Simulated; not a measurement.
# Ag3Ge2CaZnCl3, a composed functional: a self-consistent calculation at fixed positions

Program: an electronic-structure code (development build), plane waves with its own PAW datasets. The cell is a stack of two films. It was generated, and needn't be a real material.

## Input

Lengths are in Å, energies in eV and positions fractional. Keys for the starting density, mixing and convergence are left out.

```yaml
crystal:
  lattice:
    - [4.537382, 0.001532, 0.005723]
    - [0.001532, 4.546925, 0.039233]
    - [0.014047, 0.096304, 11.079096]
  atoms:
    - { symbol: Ag, position: [0.969837, 0.648903, 0.358318] }
    - { symbol: Ag, position: [0.445252, 0.119732, 0.381631] }
    - { symbol: Ge, position: [0.435469, 0.593488, 0.293434] }
    - { symbol: Ge, position: [0.479153, 0.616994, 0.063559] }
    - { symbol: Ca, position: [0.939325, 0.073608, 0.162269] }
    - { symbol: Zn, position: [0.20145, 0.790945, 0.848293] }
    - { symbol: Ag, position: [0.79803, 0.306212, 0.629106] }
    - { symbol: Cl, position: [0.261997, 0.775458, 0.628151] }
    - { symbol: Cl, position: [0.729499, 0.81171, 0.857195] }
    - { symbol: Cl, position: [0.217553, 0.288886, 0.863667] }
kpoints:
  mp_grid: { grid: [4, 4, 2], shift: [0.0, 0.5, 0.0] }
magnetization:
  spin_polarized: false
scf:
  occupations: { method: fermi_dirac }
  lower_state_search: "off"
hamiltonian:
  pseudopotentials: { kind: paw }
  xc:
    exchange: { pbe: { weight: 1.0, kappa: 0.809, mu: 0.2011 } }
    correlation: pbesol
basis:
  ecutwfc: 420
```

## Result

- Free energy: -39708.6157 eV per cell, -3970.8616 eV per atom (its zero depends on the PAW datasets)
- Energy extrapolated to zero smearing: -39708.5544 eV per cell
- Valence electrons: 128
- k-points at the start of the run: 16
- Spin: not polarised

Electrons near each atom are the smooth valence density's integral over a sphere (radii in Å: Ag 1.40, Ge 1.40, Ca 1.40, Zn 1.40, Cl 1.28). The spheres may overlap, only waves up to 11 Å⁻¹ are summed, and the values aren't ionic charges.

| Atom | Electrons |
|---|---|
| Ag 1 | 18.22 |
| Ag 2 | 18.11 |
| Ge 3 | 13.37 |
| Ge 4 | 12.72 |
| Ca 5 | 8.34 |
| Zn 6 | 11.62 |
| Ag 7 | 17.70 |
| Cl 8 | 6.15 |
| Cl 9 | 6.35 |
| Cl 10 | 6.31 |

Long-wave Fourier components of the smooth valence density, as its integral over the cell times exp(-iG·r), in electrons:

| h k l | d, Å | Re | Im |
|---|---|---|---|
| 0 0 1 | 11.078 | -13.4 | -15.2 |
| 0 0 2 | 5.539 | -14.3 | 22.2 |
| 0 1 0 | 4.546 | -11.0 | 12.8 |
| 1 0 0 | 4.537 | -7.25 | -5.44 |
| 0 1 1 | 4.232 | 8.54 | 21.1 |
| 1 0 1 | 4.202 | -7.43 | 3.79 |
| 1 0 -1 | 4.195 | -0.42 | -21.5 |
| 0 1 -1 | 4.181 | -7.61 | 9.31 |
| 0 0 3 | 3.693 | 24.4 | -1.61 |
| 0 1 2 | 3.544 | -17.5 | 0.34 |
| 1 0 2 | 3.514 | 15.9 | -0.71 |
| 1 0 -2 | 3.506 | -29.2 | 5.87 |
| 0 1 -2 | 3.485 | 19.9 | -9.59 |
| 1 1 0 | 3.213 | 17.6 | -1.13 |

This state isn't known to be the ground state.
